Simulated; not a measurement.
# Co4As4, a composed functional: a self-consistent calculation at fixed positions

Program: an electronic-structure code (development build), plane waves with its own PAW datasets. The cell is strained, with displaced atoms. It was generated, and needn't be a real material.

## Input

Lengths are in Å, energies in eV and positions fractional. Keys for the starting density, mixing and convergence are left out.

```yaml
crystal:
  lattice:
    - [5.925924, 0.001345, -0.003671]
    - [0.001212, 5.350172, 0.005263]
    - [-0.002163, 0.003439, 3.493338]
  atoms:
    - { symbol: Co, position: [0.252829, 0.986164, 0.279766] }
    - { symbol: Co, position: [0.718561, 0.991239, 0.788686] }
    - { symbol: Co, position: [0.728649, 0.513443, 0.725705] }
    - { symbol: Co, position: [0.236633, 0.500124, 0.213172] }
    - { symbol: As, position: [0.58934, 0.265815, 0.285356] }
    - { symbol: As, position: [0.415762, 0.72926, 0.73849] }
    - { symbol: As, position: [0.101443, 0.27301, 0.781187] }
    - { symbol: As, position: [0.908913, 0.741086, 0.217197] }
kpoints:
  mp_grid: { grid: [2, 2, 4], shift: [0, 0, 0] }
magnetization:
  spin_polarized: false
scf:
  occupations: { method: fermi_dirac, width: 0.0951 }
hamiltonian:
  pseudopotentials: { kind: paw }
  xc:
    exchange: pbe
    correlation: pbe
    exx: { coeff: 0.252, omega: 0.209 }
basis:
  ecutwfc: 420
```

## Result

The hybrid ran on the mesh above. Its free energy and density were then corrected to a 3×4×5 mesh, by adding the change that a PBE run showed between the two meshes.

- Free energy: -39924.5202 eV per cell, -4990.5650 eV per atom (its zero depends on the PAW datasets)
- Valence electrons: 128
- k-points at the start of the run: 12
- Spin: not polarised

Electrons near each atom are the smooth valence density's integral over a sphere (radii in Å: Co 1.39, As 1.40). The spheres may overlap, only waves up to 11 Å⁻¹ are summed, and the values aren't ionic charges.

| Atom | Electrons |
|---|---|
| Co 1 | 16.96 |
| Co 2 | 17.03 |
| Co 3 | 17.39 |
| Co 4 | 17.45 |
| As 5 | 14.42 |
| As 6 | 14.56 |
| As 7 | 14.38 |
| As 8 | 14.33 |

Long-wave Fourier components of the smooth valence density, as the integral over the cell of the density times exp(-iG·r), in electrons:

| h k l | d, Å | Re | Im |
|---|---|---|---|
| 1 0 0 | 5.926 | -5.00 | -0.73 |
| 0 1 0 | 5.350 | -5.59 | 3.57 |
| 1 1 0 | 3.972 | -3.83 | 0.70 |
| 1 -1 0 | 3.970 | -0.07 | 0.67 |
| 0 0 1 | 3.493 | 2.98 | 0.31 |
| 1 0 -1 | 3.011 | 33.5 | 5.30 |
| 1 0 1 | 3.008 | -22.0 | -6.00 |
| 2 0 0 | 2.963 | -32.5 | -10.7 |
| 0 1 1 | 2.928 | -1.17 | -0.06 |
| 0 1 -1 | 2.922 | 0.41 | 2.81 |
| 0 2 0 | 2.675 | 11.1 | 2.42 |
| 1 -1 -1 | 2.626 | 34.1 | 7.29 |
| 1 1 1 | 2.624 | 23.0 | 5.65 |
| 1 1 -1 | 2.622 | -33.4 | 11.8 |

This state isn't known to be the ground state. Spin polarisation was switched off, and a magnetic state may lie much lower.
